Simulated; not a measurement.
# YRh3B, a composed functional: a self-consistent calculation at fixed positions

Program: an electronic-structure code (development build), plane waves with its own PAW datasets. The cell is strained, with displaced atoms. It was generated, and needn't be a real material.

## Input

Lengths are in Å, energies in eV and positions fractional. Keys for the starting density, mixing and convergence are left out.

```yaml
crystal:
  lattice:
    - [4.176139, -0.005571, 0.003201]
    - [-0.005571, 4.194539, -0.015449]
    - [0.003201, -0.015449, 4.187821]
  atoms:
    - { symbol: "Y", position: [0.01738, 0.999959, 0.026347] }
    - { symbol: Rh, position: [0.997887, 0.473308, 0.507197] }
    - { symbol: Rh, position: [0.508025, 0.06159, 0.503598] }
    - { symbol: Rh, position: [0.477328, 0.54916, 0.955539] }
    - { symbol: B, position: [0.50009, 0.518299, 0.456753] }
kpoints:
  mp_grid: { grid: [4, 4, 4], shift: [0.0, 0.0, 0.0] }
magnetization:
  spin_polarized: false
scf:
  occupations: { method: methfessel_paxton, width: 0.0125 }
  lower_state_search: "off"
hamiltonian:
  pseudopotentials: { kind: paw }
  xc: { exchange: rpbe, correlation: pbe }
basis:
  ecutwfc: 420
```

## Result

- Free energy: -23246.6956 eV per cell, -4649.3391 eV per atom (its zero depends on the PAW datasets)
- Energy extrapolated to zero smearing: -23246.6956 eV per cell
- Valence electrons: 65
- k-points at the start of the run: 36
- Spin: not polarised

Electrons near each atom are the smooth valence density's integral over a sphere (radii in Å: Y 1.40, Rh 1.40, B 1.15). The spheres may overlap, only waves up to 11 Å⁻¹ are summed, and the values aren't ionic charges.

| Atom | Electrons |
|---|---|
| Y 1 | 9.03 |
| Rh 2 | 16.53 |
| Rh 3 | 16.58 |
| Rh 4 | 16.52 |
| B 5 | 3.48 |

Long-wave Fourier components of the smooth valence density, as its integral over the cell times exp(-iG·r), in electrons:

| h k l | d, Å | Re | Im |
|---|---|---|---|
| 0 1 0 | 4.194 | -8.22 | -2.99 |
| 0 0 1 | 4.188 | -8.57 | 2.83 |
| 1 0 0 | 4.176 | -7.93 | -1.84 |
| 0 1 -1 | 2.974 | -2.01 | 12.4 |
| 1 -1 0 | 2.963 | -4.52 | 2.31 |
| 1 0 1 | 2.959 | -3.46 | -5.84 |
| 1 1 0 | 2.955 | -3.13 | 0.13 |
| 1 0 -1 | 2.955 | -4.08 | 0.45 |
| 0 1 1 | 2.953 | -3.42 | 5.23 |
| 1 -1 1 | 2.426 | 26.1 | 5.38 |
| 1 1 -1 | 2.419 | 27.1 | -4.76 |
| 1 -1 -1 | 2.412 | 28.1 | 3.95 |
| 1 1 1 | 2.410 | 27.6 | -2.90 |
| 0 2 0 | 2.097 | 21.3 | -6.95 |

This state isn't known to be the ground state.
